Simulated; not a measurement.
# Sr2NBr, r2SCAN: a self-consistent calculation at fixed positions

Program: an electronic-structure code (development build), plane waves with its own PAW datasets. The cell is strained, with displaced atoms. It was generated, and needn't be a real material.

## Input

Lengths are in Å, energies in eV and positions fractional. Keys for the starting density, mixing and convergence are left out.

```yaml
crystal:
  lattice:
    - [3.959233, -0.000105, 0.000326]
    - [-1.979708, 3.429557, 0.0]
    - [0.000664, -2.285984, 7.332145]
  atoms:
    - { symbol: Sr, position: [0.250354, 0.425224, 0.650355] }
    - { symbol: Sr, position: [0.750243, 0.581279, 0.309533] }
    - { symbol: "N", position: [0.522837, 0.023247, 0.489601] }
    - { symbol: Br, position: [0.966877, 0.963612, 0.01032] }
kpoints:
  mp_grid: { grid: [5, 6, 3], shift: [0.0, 0.0, 0.0] }
magnetization:
  spin_polarized: false
scf:
  occupations: { method: fermi_dirac, width: 0.0161 }
  lower_state_search: "off"
hamiltonian:
  pseudopotentials: { kind: paw }
  xc: r2scan
basis:
  ecutwfc: 500
```

## Result

- Free energy: -10293.6625 eV per cell, -2573.4156 eV per atom (its zero depends on the PAW datasets)
- Energy extrapolated to zero smearing: -10293.6625 eV per cell
- Valence electrons: 32
- k-points at the start of the run: 46
- Spin: not polarised

Electrons near each atom are the smooth valence density's integral over a sphere (radii in Å: Sr 1.40, N 1.02, Br 1.40). The spheres may overlap, only waves up to 11 Å⁻¹ are summed, and the values aren't ionic charges.

| Atom | Electrons |
|---|---|
| Sr 1 | 8.14 |
| Sr 2 | 8.14 |
| N 3 | 4.75 |
| Br 4 | 6.16 |

Long-wave Fourier components of the smooth valence density, as the integral over the cell of the density times exp(-iG·r), in electrons:

| h k l | d, Å | Re | Im |
|---|---|---|---|
| 0 0 1 | 7.332 | -6.93 | -1.76 |
| 0 0 2 | 3.666 | 2.15 | -1.54 |
| 0 1 -1 | 3.389 | -0.45 | 1.87 |
| 1 -1 0 | 3.388 | 4.49 | 0.00 |
| 1 0 0 | 3.388 | -0.53 | 1.34 |
| 0 1 0 | 3.274 | -1.95 | 0.39 |
| 1 -1 1 | 3.274 | -2.92 | -1.52 |
| 1 0 -1 | 3.273 | -1.91 | 1.27 |
| 1 0 1 | 2.910 | 14.1 | 1.07 |
| 0 1 -2 | 2.910 | 13.5 | -2.12 |
| 1 -1 -1 | 2.910 | 11.2 | -0.62 |
| 0 1 1 | 2.705 | 5.92 | 1.33 |
| 1 -1 2 | 2.705 | 2.96 | 0.28 |
| 1 0 -2 | 2.704 | 5.78 | -0.09 |

This state isn't known to be the ground state.
